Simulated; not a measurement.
# TaF3, HSE06 with spin-orbit coupling: a self-consistent calculation at fixed positions

Program: an electronic-structure code (development build), plane waves with its own PAW datasets. The cell matches entry 2311073 of the Crystallography Open Database, at 1.013 times its volume per atom.

## Input

Lengths are in Å, energies in eV and positions fractional. Keys for the starting density, mixing and convergence are left out.

```yaml
crystal:
  lattice:
    - [3.917628, 0.0, 0.0]
    - [0.0, 3.917628, 0.0]
    - [0.0, 0.0, 3.917628]
  atoms:
    - { symbol: Ta, position: [0.0, 0.0, 0.0] }
    - { symbol: F, position: [0.5, 0.0, 0.0] }
    - { symbol: F, position: [0.0, 0.5, 0.0] }
    - { symbol: F, position: [0.0, 0.0, 0.5] }
kpoints:
  mp_grid: { grid: [3, 3, 3], shift: [0, 0, 0] }
magnetization:
  noncollinear: true
  spin_orbit: true
scf:
  occupations: { method: cold, width: 0.0575 }
hamiltonian:
  pseudopotentials: { kind: paw_fr }
  xc: hse06
basis:
  ecutwfc: 420
```

## Result

The hybrid ran on the mesh above. Its free energy and density were then corrected to a 5×5×5 mesh, by adding the change that a PBE run showed between the two meshes.

- Free energy: -12362.7798 eV per cell, -3090.6950 eV per atom (its zero depends on the PAW datasets)
- Valence electrons: 34
- Spin: spinor wavefunctions, with every site's spin moment under 0.01 μB

Electrons near each atom are the smooth valence density's integral over a sphere (radii in Å: Ta 1.40, F 0.96). The spheres may overlap, only waves up to 11 Å⁻¹ are summed, and the values aren't ionic charges.

| Atom | Electrons |
|---|---|
| Ta 1 | 12.17 |
| F 2 | 6.87 |
| F 3 | 6.87 |
| F 4 | 6.87 |

Long-wave Fourier components of the smooth valence density, as its integral over the cell times exp(-iG·r), in electrons:

| h k l | d, Å | Re | Im |
|---|---|---|---|
| 0 0 1 | 3.918 | 14.5 | 0.00 |
| 0 1 0 | 3.918 | 14.5 | 0.00 |
| 1 0 0 | 3.918 | 14.5 | 0.00 |
| 0 1 1 | 2.770 | 0.76 | 0.00 |
| 0 1 -1 | 2.770 | 0.80 | 0.00 |
| 1 0 1 | 2.770 | 0.76 | 0.00 |
| 1 0 -1 | 2.770 | 0.80 | 0.00 |
| 1 1 0 | 2.770 | 0.76 | 0.00 |
| 1 -1 0 | 2.770 | 0.80 | 0.00 |
| 1 1 1 | 2.262 | -9.06 | 0.00 |
| 1 1 -1 | 2.262 | -9.02 | 0.00 |
| 1 -1 1 | 2.262 | -9.02 | 0.00 |
| 1 -1 -1 | 2.262 | -9.02 | 0.00 |
| 0 0 2 | 1.959 | 15.2 | 0.00 |

A later search on this cell and these settings reached a lower state, so the state above isn't the ground state.
